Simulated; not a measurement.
# Cl8Li6Co, r2SCAN: a self-consistent calculation at fixed positions

Program: an electronic-structure code (development build), plane waves with its own PAW datasets. The cell matches entry 1530129 of the Crystallography Open Database, at 0.970 times its volume per atom.

## Input

Lengths are in Å, energies in eV and positions fractional. Keys for the starting density, mixing and convergence are left out.

```yaml
crystal:
  lattice:
    - [0.0, 5.077817, 5.077817]
    - [5.077817, 0.0, 5.077817]
    - [5.077817, 5.077817, 0.0]
  atoms:
    - { symbol: Cl, position: [0.757, 0.243, 0.243] }
    - { symbol: Cl, position: [0.243, 0.757, 0.243] }
    - { symbol: Cl, position: [0.243, 0.757, 0.757] }
    - { symbol: Cl, position: [0.757, 0.243, 0.757] }
    - { symbol: Cl, position: [0.243, 0.243, 0.757] }
    - { symbol: Cl, position: [0.757, 0.757, 0.243] }
    - { symbol: Cl, position: [0.25, 0.25, 0.25] }
    - { symbol: Cl, position: [0.75, 0.75, 0.75] }
    - { symbol: Li, position: [0.5, 0.0, 0.0] }
    - { symbol: Li, position: [0.5, 0.0, 0.5] }
    - { symbol: Li, position: [0.0, 0.5, 0.5] }
    - { symbol: Li, position: [0.0, 0.5, 0.0] }
    - { symbol: Li, position: [0.5, 0.5, 0.0] }
    - { symbol: Li, position: [0.0, 0.0, 0.5] }
    - { symbol: Co, position: [0.0, 0.0, 0.0] }
kpoints:
  mp_grid: { grid: [3, 3, 3], shift: [0.0, 0.0, 0.0] }
magnetization:
  spin_polarized: false
scf:
  occupations: { method: tetrahedron }
  lower_state_search: "off"
hamiltonian:
  pseudopotentials: { kind: paw }
  xc: r2scan
basis:
  ecutwfc: 500
```

## Result

- Free energy: -15056.7581 eV per cell, -1003.7839 eV per atom (its zero depends on the PAW datasets)
- Valence electrons: 91
- k-points at the start of the run: 4
- Spin: not polarised

Electrons near each atom are the smooth valence density's integral over a sphere (radii in Å: Cl 1.28, Li 1.40, Co 1.39). The spheres may overlap, only waves up to 11 Å⁻¹ are summed, and the values aren't ionic charges.

| Atom | Electrons |
|---|---|
| Cl 1 | 6.27 |
| Cl 2 | 6.27 |
| Cl 3 | 6.27 |
| Cl 4 | 6.27 |
| Cl 5 | 6.27 |
| Cl 6 | 6.27 |
| Cl 7 | 6.30 |
| Cl 8 | 6.30 |
| Li 9 | 2.68 |
| Li 10 | 2.68 |
| Li 11 | 2.68 |
| Li 12 | 2.68 |
| Li 13 | 2.68 |
| Li 14 | 2.68 |
| Co 15 | 16.23 |

Long-wave Fourier components of the smooth valence density, as its integral over the cell times exp(-iG·r), in electrons:

| h k l | d, Å | Re | Im |
|---|---|---|---|
| 0 0 1 | 5.863 | 16.9 | 0.00 |
| 0 1 0 | 5.863 | 16.9 | 0.00 |
| 1 0 0 | 5.863 | 16.9 | 0.00 |
| 1 1 1 | 5.863 | 16.9 | 0.00 |
| 0 1 1 | 5.078 | 10.4 | 0.00 |
| 1 0 1 | 5.078 | 10.4 | 0.00 |
| 1 1 0 | 5.078 | 10.4 | 0.00 |
| 0 1 -1 | 3.591 | 9.67 | 0.00 |
| 1 0 -1 | 3.591 | 9.67 | 0.00 |
| 1 1 2 | 3.591 | 9.67 | 0.00 |
| 1 2 1 | 3.591 | 9.67 | 0.00 |
| 1 -1 0 | 3.591 | 9.67 | 0.00 |
| 2 1 1 | 3.591 | 9.67 | 0.00 |
| 0 1 2 | 3.062 | 12.3 | 0.00 |

This state isn't known to be the ground state.
